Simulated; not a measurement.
# Ca4Sb4Zn2, a composed functional: a self-consistent calculation at fixed positions

Program: an electronic-structure code (development build), plane waves with its own PAW datasets. The cell is a known structure type with other elements put in, at an estimated volume, with no exact symmetry. It was generated, and needn't be a real material.

## Input

Lengths are in Å, energies in eV and positions fractional. Keys for the starting density, mixing and convergence are left out.

```yaml
crystal:
  lattice:
    - [0.00423726, -0.00140743, 6.5794285]
    - [6.66996222, -3.39297523, 3.29474412]
    - [6.66894636, 3.39930715, -3.28613875]
  atoms:
    - { symbol: Ca, position: [0.316582, 0.023616, 0.66534] }
    - { symbol: Ca, position: [0.676554, 0.942213, 0.330809] }
    - { symbol: Ca, position: [0.147852, 0.732262, 0.062258] }
    - { symbol: Ca, position: [0.819334, 0.368616, 0.93576] }
    - { symbol: Sb, position: [0.298014, 0.827387, 0.393032] }
    - { symbol: Sb, position: [0.690298, 0.21589, 0.577068] }
    - { symbol: Sb, position: [0.245221, 0.354363, 0.827695] }
    - { symbol: Sb, position: [0.761922, 0.60001, 0.153767] }
    - { symbol: Zn, position: [0.173853, 0.559828, 0.456405] }
    - { symbol: Zn, position: [0.700181, 0.514223, 0.498954] }
kpoints:
  mp_grid: { grid: [4, 3, 3], shift: [0.5, 0.0, 0.0] }
magnetization:
  spin_polarized: false
scf:
  occupations: { method: fermi_dirac }
  lower_state_search: "off"
hamiltonian:
  pseudopotentials: { kind: paw }
  xc: { exchange: slater, correlation: lyp }
basis:
  ecutwfc: 420
```

## Result

- Free energy: -38537.4486 eV per cell, -3853.7449 eV per atom (its zero depends on the PAW datasets)
- Energy extrapolated to zero smearing: -38537.4335 eV per cell
- Valence electrons: 124
- k-points at the start of the run: 18
- Spin: not polarised

Electrons near each atom are the smooth valence density's integral over a sphere (radii in Å: Ca 1.40, Sb 1.40, Zn 1.40). The spheres may overlap, only waves up to 11 Å⁻¹ are summed, and the values aren't ionic charges.

| Atom | Electrons |
|---|---|
| Ca 1 | 8.38 |
| Ca 2 | 8.38 |
| Ca 3 | 8.42 |
| Ca 4 | 8.40 |
| Sb 5 | 13.39 |
| Sb 6 | 13.26 |
| Sb 7 | 13.17 |
| Sb 8 | 13.22 |
| Zn 9 | 11.39 |
| Zn 10 | 11.68 |

Long-wave Fourier components of the smooth valence density, as its integral over the cell times exp(-iG·r), in electrons:

| h k l | d, Å | Re | Im |
|---|---|---|---|
| 0 1 1 | 6.669 | 28.8 | -1.40 |
| 0 0 1 | 6.054 | -22.3 | -4.23 |
| 0 1 0 | 6.049 | -21.1 | 4.86 |
| 1 1 0 | 5.904 | 0.96 | -7.37 |
| 1 0 -1 | 5.898 | 3.97 | 1.99 |
| 1 1 -1 | 4.726 | -8.42 | 0.30 |
| 1 0 0 | 4.724 | -3.84 | 0.98 |
| 1 1 1 | 3.858 | -16.3 | -3.64 |
| 1 2 0 | 3.857 | 13.0 | 5.62 |
| 1 0 -2 | 3.856 | -17.7 | 6.69 |
| 1 -1 -1 | 3.852 | 19.4 | -6.11 |
| 0 1 2 | 3.721 | -18.9 | 0.84 |
| 0 2 1 | 3.718 | -22.9 | 3.23 |
| 1 2 1 | 3.686 | 3.94 | 13.1 |

This state isn't known to be the ground state.
